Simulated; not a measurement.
# HfNi, PBE: a self-consistent calculation at fixed positions

Program: an electronic-structure code (development build), plane waves with its own PAW datasets. The cell is a known structure type with other elements put in, then strained and with its atoms displaced. It was generated, and needn't be a real material.

## Input

Lengths are in Å, energies in eV and positions fractional. Keys for the starting density, mixing and convergence are left out.

```yaml
crystal:
  lattice:
    - [3.18362, -0.003381, -0.026846]
    - [-0.003381, 3.170366, -0.038953]
    - [-0.026846, -0.038953, 3.164205]
  atoms:
    - { symbol: Hf, position: [0.986953, 0.030079, 0.020828] }
    - { symbol: Ni, position: [0.573318, 0.562802, 0.490435] }
kpoints:
  mp_grid: { grid: [6, 6, 6], shift: [0.5, 0.0, 0.0] }
magnetization:
  spin_polarized: false
scf:
  occupations: { method: fermi_dirac }
  lower_state_search: "off"
hamiltonian:
  pseudopotentials: { kind: paw }
  xc: pbe
basis:
  ecutwfc: 420
```

## Result

- Free energy: -21561.7529 eV per cell, -10780.8765 eV per atom (its zero depends on the PAW datasets)
- Energy extrapolated to zero smearing: -21561.7192 eV per cell
- Valence electrons: 44
- k-points at the start of the run: 108
- Spin: not polarised

Electrons near each atom are the smooth valence density's integral over a sphere (radii in Å: Hf 1.40, Ni 1.38). The spheres may overlap, only waves up to 11 Å⁻¹ are summed, and the values aren't ionic charges.

| Atom | Electrons |
|---|---|
| Hf 1 | 24.11 |
| Ni 2 | 17.93 |

Long-wave Fourier components of the smooth valence density, as its integral over the cell times exp(-iG·r), in electrons:

| h k l | d, Å | Re | Im |
|---|---|---|---|
| 1 0 0 | 3.183 | 5.43 | 7.77 |
| 0 1 0 | 3.170 | 4.75 | 2.03 |
| 0 0 1 | 3.163 | 3.85 | -3.21 |
| 0 1 -1 | 2.267 | 24.1 | -5.87 |
| 1 0 -1 | 2.263 | 23.4 | -2.81 |
| 1 -1 0 | 2.249 | 24.6 | 2.91 |
| 1 1 0 | 2.243 | 21.1 | -10.1 |
| 1 0 1 | 2.225 | 24.0 | -5.10 |
| 0 1 1 | 2.212 | 23.5 | -7.96 |
| 1 1 -1 | 1.856 | 5.20 | 7.95 |
| 1 -1 1 | 1.838 | 1.22 | 1.59 |
| 1 -1 -1 | 1.828 | 0.52 | 5.45 |
| 1 1 1 | 1.805 | 3.77 | 4.22 |
| 2 0 0 | 1.592 | 13.7 | -5.24 |

This state isn't known to be the ground state.
